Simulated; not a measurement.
# O4Cu2Ag2, r2SCAN: a self-consistent calculation at fixed positions

Program: an electronic-structure code (development build), plane waves with its own PAW datasets. The cell is disordered. It was generated, and needn't be a real material.

## Input

Lengths are in Å, energies in eV and positions fractional. Keys for the starting density, mixing and convergence are left out.

```yaml
crystal:
  lattice:
    - [4.932585, 0.188345, 0.033138]
    - [-1.101343, 3.199066, 0.420676]
    - [-0.265888, 0.718774, 6.345196]
  atoms:
    - { symbol: O, position: [0.676968, 0.231631, 0.63352] }
    - { symbol: O, position: [0.817718, 0.604582, 0.142307] }
    - { symbol: O, position: [0.501694, 0.724061, 0.593362] }
    - { symbol: O, position: [0.725576, 0.794148, 0.356687] }
    - { symbol: Cu, position: [0.921698, 0.240178, 0.927386] }
    - { symbol: Cu, position: [0.45891, 0.429961, 0.94186] }
    - { symbol: Ag, position: [0.093188, 0.964793, 0.602977] }
    - { symbol: Ag, position: [0.265195, 0.694668, 0.260905] }
kpoints:
  mp_grid: { grid: [4, 6, 3], shift: [0.0, 0.0, 0.5] }
magnetization:
  spin_polarized: false
scf:
  occupations: { method: fermi_dirac }
  lower_state_search: "off"
hamiltonian:
  pseudopotentials: { kind: paw }
  xc: r2scan
basis:
  ecutwfc: 500
```

## Result

- Free energy: -30729.2588 eV per cell, -3841.1573 eV per atom (its zero depends on the PAW datasets)
- Energy extrapolated to zero smearing: -30729.2048 eV per cell
- Valence electrons: 100
- k-points at the start of the run: 38
- Spin: not polarised

Electrons near each atom are the smooth valence density's integral over a sphere (radii in Å: O 0.95, Cu 1.40, Ag 1.40). The spheres may overlap, only waves up to 11 Å⁻¹ are summed, and the values aren't ionic charges.

| Atom | Electrons |
|---|---|
| O 1 | 5.37 |
| O 2 | 5.48 |
| O 3 | 5.41 |
| O 4 | 5.37 |
| Cu 5 | 18.39 |
| Cu 6 | 18.32 |
| Ag 7 | 17.94 |
| Ag 8 | 17.99 |

Long-wave Fourier components of the smooth valence density, as the integral over the cell of the density times exp(-iG·r), in electrons:

| h k l | d, Å | Re | Im |
|---|---|---|---|
| 0 0 1 | 6.197 | 9.25 | 5.83 |
| 1 0 0 | 4.726 | 4.08 | -6.05 |
| 1 0 1 | 3.835 | -11.5 | 11.2 |
| 1 0 -1 | 3.685 | 3.21 | 2.96 |
| 0 1 0 | 3.169 | -6.83 | 0.83 |
| 0 1 1 | 3.148 | 1.35 | -14.4 |
| 0 0 2 | 3.098 | 9.98 | 2.39 |
| 1 -1 0 | 3.072 | 7.15 | 7.24 |
| 1 -1 -1 | 3.014 | -0.81 | -2.66 |
| 1 0 2 | 2.642 | -4.41 | 3.39 |
| 0 1 -1 | 2.579 | -43.9 | -29.4 |
| 1 -1 1 | 2.549 | 4.49 | 20.4 |
| 0 1 2 | 2.546 | 12.0 | -35.6 |
| 1 0 -2 | 2.543 | 3.68 | 13.7 |

This state isn't known to be the ground state.
